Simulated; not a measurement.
# LuW3, r2SCAN: a self-consistent calculation at fixed positions

Program: an electronic-structure code (development build), plane waves with its own PAW datasets. The cell is a known structure type with other elements put in, then strained and with its atoms displaced. It was generated, and needn't be a real material.

## Input

Lengths are in Å, energies in eV and positions fractional. Keys for the starting density, mixing and convergence are left out.

```yaml
crystal:
  lattice:
    - [4.163672, 0.001736, -0.001267]
    - [0.001736, 4.168143, 0.002373]
    - [-0.001267, 0.002373, 4.17125]
  atoms:
    - { symbol: Lu, position: [0.987117, 0.002148, 0.007999] }
    - { symbol: W, position: [0.000987, 0.492223, 0.502054] }
    - { symbol: W, position: [0.501855, 0.994756, 0.499413] }
    - { symbol: W, position: [0.497888, 0.509946, 0.0008] }
kpoints:
  mp_grid: { grid: [4, 4, 4], shift: [0.5, 0.5, 0.5] }
magnetization:
  spin_polarized: false
scf:
  occupations: { method: fermi_dirac, width: 0.0294 }
  lower_state_search: "off"
hamiltonian:
  pseudopotentials: { kind: paw }
  xc: r2scan
basis:
  ecutwfc: 500
```

## Result

- Free energy: -45932.2592 eV per cell, -11483.0648 eV per atom (its zero depends on the PAW datasets)
- Energy extrapolated to zero smearing: -45932.2489 eV per cell
- Valence electrons: 67
- k-points at the start of the run: 32
- Spin: not polarised

Electrons near each atom are the smooth valence density's integral over a sphere (radii in Å: Lu 1.40, W 1.40). The spheres may overlap, only waves up to 11 Å⁻¹ are summed, and the values aren't ionic charges.

| Atom | Electrons |
|---|---|
| Lu 1 | 23.34 |
| W 2 | 12.39 |
| W 3 | 12.39 |
| W 4 | 12.39 |

Long-wave Fourier components of the smooth valence density, as its integral over the cell times exp(-iG·r), in electrons:

| h k l | d, Å | Re | Im |
|---|---|---|---|
| 0 0 1 | 4.171 | 10.3 | -0.97 |
| 0 1 0 | 4.168 | 10.4 | 0.19 |
| 1 0 0 | 4.164 | 10.3 | 1.56 |
| 0 1 1 | 2.950 | 9.86 | -0.60 |
| 1 0 -1 | 2.948 | 9.74 | 1.94 |
| 1 1 0 | 2.947 | 9.84 | 0.32 |
| 0 1 -1 | 2.947 | 9.87 | 1.28 |
| 1 0 1 | 2.946 | 9.87 | 0.55 |
| 1 -1 0 | 2.945 | 9.80 | 2.89 |
| 1 1 1 | 2.407 | 30.9 | 0.25 |
| 1 -1 -1 | 2.407 | 30.8 | 2.08 |
| 1 1 -1 | 2.406 | 30.8 | 1.89 |
| 1 -1 1 | 2.404 | 30.9 | 0.45 |
| 0 0 2 | 2.086 | 25.5 | -1.43 |

This state isn't known to be the ground state.
